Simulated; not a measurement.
# Bi2F12Na2, PBE: a self-consistent calculation at fixed positions

Program: an electronic-structure code (development build), plane waves with its own PAW datasets. The cell is a crystal's, with a point defect. It was generated, and needn't be a real material.

## Input

Lengths are in Å, energies in eV and positions fractional. Keys for the starting density, mixing and convergence are left out.

```yaml
crystal:
  lattice:
    - [8.120582, 4.802315, -0.07109]
    - [-2.751209, 4.879128, -0.027748]
    - [0.002147, -3.28112, 5.102177]
  atoms:
    - { symbol: Bi, position: [0.993826, 0.998322, 0.989038] }
    - { symbol: F, position: [0.527377, 0.528381, 0.036659] }
    - { symbol: Na, position: [0.239874, 0.739692, 0.481601] }
    - { symbol: Na, position: [0.741144, 0.212407, 0.478738] }
    - { symbol: F, position: [0.207229, 0.025304, 0.248753] }
    - { symbol: F, position: [0.726728, 0.521746, 0.256918] }
    - { symbol: F, position: [0.02033, 0.387234, 0.223153] }
    - { symbol: F, position: [0.510646, 0.934071, 0.258775] }
    - { symbol: Bi, position: [0.410698, 0.488418, 0.264343] }
    - { symbol: F, position: [0.920499, 0.901247, 0.222187] }
    - { symbol: F, position: [0.304233, 0.481055, 0.766618] }
    - { symbol: F, position: [0.797393, 0.980965, 0.749974] }
    - { symbol: F, position: [0.482146, 0.09012, 0.73145] }
    - { symbol: F, position: [0.987041, 0.576948, 0.80284] }
    - { symbol: F, position: [0.072284, 0.078629, 0.770784] }
    - { symbol: F, position: [0.574955, 0.580969, 0.765227] }
kpoints:
  mp_grid: { grid: [2, 4, 4], shift: [0.0, 0.5, 0.0] }
magnetization:
  spin_polarized: false
scf:
  occupations: { method: fermi_dirac }
  lower_state_search: "off"
hamiltonian:
  pseudopotentials: { kind: paw }
  xc: pbe
basis:
  ecutwfc: 420
```

## Result

- Free energy: -37454.5294 eV per cell, -2340.9081 eV per atom (its zero depends on the PAW datasets)
- Energy extrapolated to zero smearing: -37454.3509 eV per cell
- Valence electrons: 132
- k-points at the start of the run: 16
- Spin: not polarised

Electrons near each atom are the smooth valence density's integral over a sphere (radii in Å: Bi 1.40, F 0.96, Na 1.40). The spheres may overlap, only waves up to 11 Å⁻¹ are summed, and the values aren't ionic charges.

| Atom | Electrons |
|---|---|
| Bi 1 | 13.41 |
| F 2 | 6.52 |
| Na 3 | 8.35 |
| Na 4 | 8.15 |
| F 5 | 6.65 |
| F 6 | 6.47 |
| F 7 | 6.73 |
| F 8 | 6.53 |
| Bi 9 | 12.41 |
| F 10 | 6.66 |
| F 11 | 6.50 |
| F 12 | 6.69 |
| F 13 | 6.48 |
| F 14 | 6.65 |
| F 15 | 6.73 |
| F 16 | 6.49 |

Long-wave Fourier components of the smooth valence density, as the integral over the cell of the density times exp(-iG·r), in electrons:

| h k l | d, Å | Re | Im |
|---|---|---|---|
| 1 0 0 | 8.972 | 1.91 | -2.33 |
| 1 0 -1 | 5.152 | 14.0 | -3.11 |
| 0 0 1 | 5.076 | 6.10 | -7.41 |
| 0 1 -1 | 4.924 | -0.15 | -4.48 |
| 0 1 0 | 4.883 | 1.13 | 2.30 |
| 1 1 -1 | 4.651 | 14.4 | 0.26 |
| 1 -1 0 | 4.553 | 19.6 | 6.33 |
| 2 0 0 | 4.486 | 20.1 | 4.10 |
| 1 1 0 | 4.066 | 28.3 | 2.20 |
| 1 -1 1 | 4.045 | 25.5 | -1.33 |
| 2 0 -1 | 4.036 | 26.3 | -2.24 |
| 1 0 1 | 3.929 | 7.53 | 5.15 |
| 2 1 -1 | 3.626 | 5.67 | 0.33 |
| 2 -1 0 | 3.549 | 4.85 | -3.35 |

This state isn't known to be the ground state.
